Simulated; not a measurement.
# SnGdAu, r2SCAN +U: a self-consistent calculation at fixed positions

Program: an electronic-structure code (development build), plane waves with its own PAW datasets. The cell is a known structure type with other elements put in, at an estimated volume. It was generated, and needn't be a real material.

## Input

Lengths are in Å, energies in eV and positions fractional. Keys for the starting density, mixing and convergence are left out.

```yaml
crystal:
  lattice:
    - [0.0, 3.41295, 3.41295]
    - [3.41295, 0.0, 3.41295]
    - [3.41295, 3.41295, 0.0]
  atoms:
    - { symbol: Sn, position: [0.0, 0.0, 0.0] }
    - { symbol: Gd, position: [0.5, 0.5, 0.5] }
    - { symbol: Au, position: [0.25, 0.25, 0.25] }
kpoints:
  mp_grid: { grid: [5, 5, 5], shift: [0.0, 0.0, 0.0] }
magnetization:
  spin_polarized: false
scf:
  occupations: { method: fermi_dirac }
hamiltonian:
  pseudopotentials: { kind: paw }
  xc: r2scan
  hubbard:
    projectors: all-electron-ortho-atomic
    sites: [{ species: Au, l: d, u_eff: 4.01 }]
basis:
  ecutwfc: 500
```

## Result

- Free energy: -28542.2779 eV per cell, -9514.0926 eV per atom (its zero depends on the PAW datasets)
- Energy extrapolated to zero smearing: -28542.1981 eV per cell
- Valence electrons: 51
- k-points at the start of the run: 63 (the crystal's symmetry wasn't imposed)
- Spin: not polarised

Electrons near each atom are the smooth valence density's integral over a sphere (radii in Å: Sn 1.40, Gd 1.40, Au 1.40). The spheres may overlap, only waves up to 11 Å⁻¹ are summed, and the values aren't ionic charges.

| Atom | Electrons |
|---|---|
| Sn 1 | 12.25 |
| Gd 2 | 15.81 |
| Au 3 | 18.04 |

Eigenvalues of the Hubbard occupation matrices (for one spin):

- Au 3 5d: 0.96 0.96 0.96 0.97 0.97

Long-wave Fourier components of the smooth valence density, as the integral over the cell of the density times exp(-iG·r), in electrons:

| h k l | d, Å | Re | Im |
|---|---|---|---|
| 0 0 1 | 3.941 | -2.75 | -14.3 |
| 0 1 0 | 3.941 | -2.75 | -14.3 |
| 1 0 0 | 3.941 | -2.75 | -14.3 |
| 1 1 1 | 3.941 | -2.75 | 14.3 |
| 0 1 1 | 3.413 | 7.60 | 0.00 |
| 1 0 1 | 3.413 | 7.60 | 0.00 |
| 1 1 0 | 3.413 | 7.60 | 0.00 |
| 0 1 -1 | 2.413 | 24.3 | 0.00 |
| 1 0 -1 | 2.413 | 24.3 | 0.00 |
| 1 1 2 | 2.413 | 24.3 | 0.00 |
| 1 2 1 | 2.413 | 24.3 | 0.00 |
| 1 -1 0 | 2.413 | 24.3 | 0.00 |
| 2 1 1 | 2.413 | 24.3 | 0.00 |
| 0 1 2 | 2.058 | -1.57 | 7.31 |

This state isn't known to be the ground state. Spin polarisation was switched off, and a magnetic state may lie much lower.
